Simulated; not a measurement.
# VNi3, a composed functional: a self-consistent calculation at fixed positions

Program: an electronic-structure code (development build), plane waves with its own PAW datasets. The cell is a known structure type with other elements put in, at an estimated volume. It was generated, and needn't be a real material.

## Input

Lengths are in Å, energies in eV and positions fractional. Keys for the starting density, mixing and convergence are left out.

```yaml
crystal:
  lattice:
    - [3.570938, 0.0, 0.0]
    - [0.0, 3.570938, 0.0]
    - [0.0, 0.0, 3.570938]
  atoms:
    - { symbol: V, position: [0.0, 0.0, 0.0] }
    - { symbol: Ni, position: [0.0, 0.5, 0.5] }
    - { symbol: Ni, position: [0.5, 0.0, 0.5] }
    - { symbol: Ni, position: [0.5, 0.5, 0.0] }
kpoints:
  mp_grid: { grid: [5, 5, 5], shift: [0.5, 0.5, 0.5] }
magnetization:
  spin_polarized: false
scf:
  occupations: { method: cold, width: 0.1864 }
  lower_state_search: "off"
hamiltonian:
  pseudopotentials: { kind: paw }
  xc: { exchange: slater, correlation: lda }
basis:
  ecutwfc: 420
```

## Result

- Free energy: -20181.1530 eV per cell, -5045.2883 eV per atom (its zero depends on the PAW datasets)
- Energy extrapolated to zero smearing: -20181.1314 eV per cell
- Valence electrons: 67
- k-points at the start of the run: 10
- Spin: not polarised

Electrons near each atom are the smooth valence density's integral over a sphere (radii in Å: V 1.40, Ni 1.38). The spheres may overlap, only waves up to 11 Å⁻¹ are summed, and the values aren't ionic charges.

| Atom | Electrons |
|---|---|
| V 1 | 12.49 |
| Ni 2 | 18.01 |
| Ni 3 | 18.01 |
| Ni 4 | 18.01 |

Long-wave Fourier components of the smooth valence density, as the integral over the cell of the density times exp(-iG·r), in electrons:

| h k l | d, Å | Re | Im |
|---|---|---|---|
| 0 0 1 | 3.571 | -5.35 | 0.00 |
| 0 1 0 | 3.571 | -5.35 | 0.00 |
| 1 0 0 | 3.571 | -5.35 | 0.00 |
| 0 1 1 | 2.525 | -5.16 | 0.00 |
| 0 1 -1 | 2.525 | -5.16 | 0.00 |
| 1 0 1 | 2.525 | -5.16 | 0.00 |
| 1 0 -1 | 2.525 | -5.16 | 0.00 |
| 1 1 0 | 2.525 | -5.16 | 0.00 |
| 1 -1 0 | 2.525 | -5.16 | 0.00 |
| 1 1 1 | 2.062 | 37.9 | 0.00 |
| 1 1 -1 | 2.062 | 37.9 | 0.00 |
| 1 -1 1 | 2.062 | 37.9 | 0.00 |
| 1 -1 -1 | 2.062 | 37.9 | 0.00 |
| 0 0 2 | 1.786 | 33.1 | 0.00 |

This state isn't known to be the ground state. Spin polarisation was switched off, and a magnetic state may lie much lower.
